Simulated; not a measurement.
# Cl6Ti2Sr2, r2SCAN: a self-consistent calculation at fixed positions

Program: an electronic-structure code (development build), plane waves with its own PAW datasets. The cell is a known structure type with other elements put in, at an estimated volume. It was generated, and needn't be a real material.

## Input

Lengths are in Å, energies in eV and positions fractional. Keys for the starting density, mixing and convergence are left out.

```yaml
crystal:
  lattice:
    - [3.558991, 6.164352, 0.0]
    - [-3.558991, 6.164352, 0.0]
    - [0.0, 0.0, 5.910267]
  atoms:
    - { symbol: Cl, position: [0.163, 0.163, 0.25] }
    - { symbol: Cl, position: [0.837, 0.326, 0.75] }
    - { symbol: Cl, position: [0.674, 0.163, 0.25] }
    - { symbol: Cl, position: [0.837, 0.837, 0.75] }
    - { symbol: Cl, position: [0.163, 0.674, 0.25] }
    - { symbol: Cl, position: [0.326, 0.837, 0.75] }
    - { symbol: Ti, position: [0.0, 0.0, 0.0] }
    - { symbol: Ti, position: [0.0, 0.0, 0.5] }
    - { symbol: Sr, position: [0.3333, 0.3334, 0.75] }
    - { symbol: Sr, position: [0.6666, 0.6667, 0.25] }
kpoints:
  mp_grid: { grid: [3, 3, 3], shift: [0.0, 0.0, 0.5] }
magnetization:
  spin_polarized: false
scf:
  occupations: { method: fermi_dirac }
  lower_state_search: "off"
hamiltonian:
  pseudopotentials: { kind: paw }
  xc: r2scan
basis:
  ecutwfc: 500
```

## Result

- Free energy: -18636.0712 eV per cell, -1863.6071 eV per atom (its zero depends on the PAW datasets)
- Energy extrapolated to zero smearing: -18635.8417 eV per cell
- Valence electrons: 86
- k-points at the start of the run: 8
- Spin: not polarised

Electrons near each atom are the smooth valence density's integral over a sphere (radii in Å: Cl 1.28, Ti 1.40, Sr 1.40). The spheres may overlap, only waves up to 11 Å⁻¹ are summed, and the values aren't ionic charges.

| Atom | Electrons |
|---|---|
| Cl 1 | 6.29 |
| Cl 2 | 6.29 |
| Cl 3 | 6.29 |
| Cl 4 | 6.29 |
| Cl 5 | 6.29 |
| Cl 6 | 6.29 |
| Ti 7 | 11.03 |
| Ti 8 | 11.03 |
| Sr 9 | 7.86 |
| Sr 10 | 7.86 |

Long-wave Fourier components of the smooth valence density, as its integral over the cell times exp(-iG·r), in electrons:

| h k l | d, Å | Re | Im |
|---|---|---|---|
| 1 0 0 | 6.164 | 20.1 | 0.00 |
| 0 1 0 | 6.164 | 20.1 | 0.00 |
| 1 1 0 | 6.164 | 20.1 | 0.00 |
| 1 0 1 | 4.266 | 2.54 | 0.00 |
| 1 0 -1 | 4.266 | -2.54 | 0.00 |
| 0 1 1 | 4.266 | 2.54 | 0.00 |
| 0 1 -1 | 4.266 | -2.54 | 0.00 |
| 1 1 1 | 4.266 | -2.54 | 0.00 |
| 1 1 -1 | 4.266 | 2.54 | 0.00 |
| 1 -1 0 | 3.559 | 18.8 | 0.01 |
| 2 1 0 | 3.559 | 18.8 | 0.00 |
| 1 2 0 | 3.559 | 18.8 | 0.00 |
| 2 0 0 | 3.082 | -0.47 | 0.00 |
| 0 2 0 | 3.082 | -0.47 | 0.00 |

This state isn't known to be the ground state.
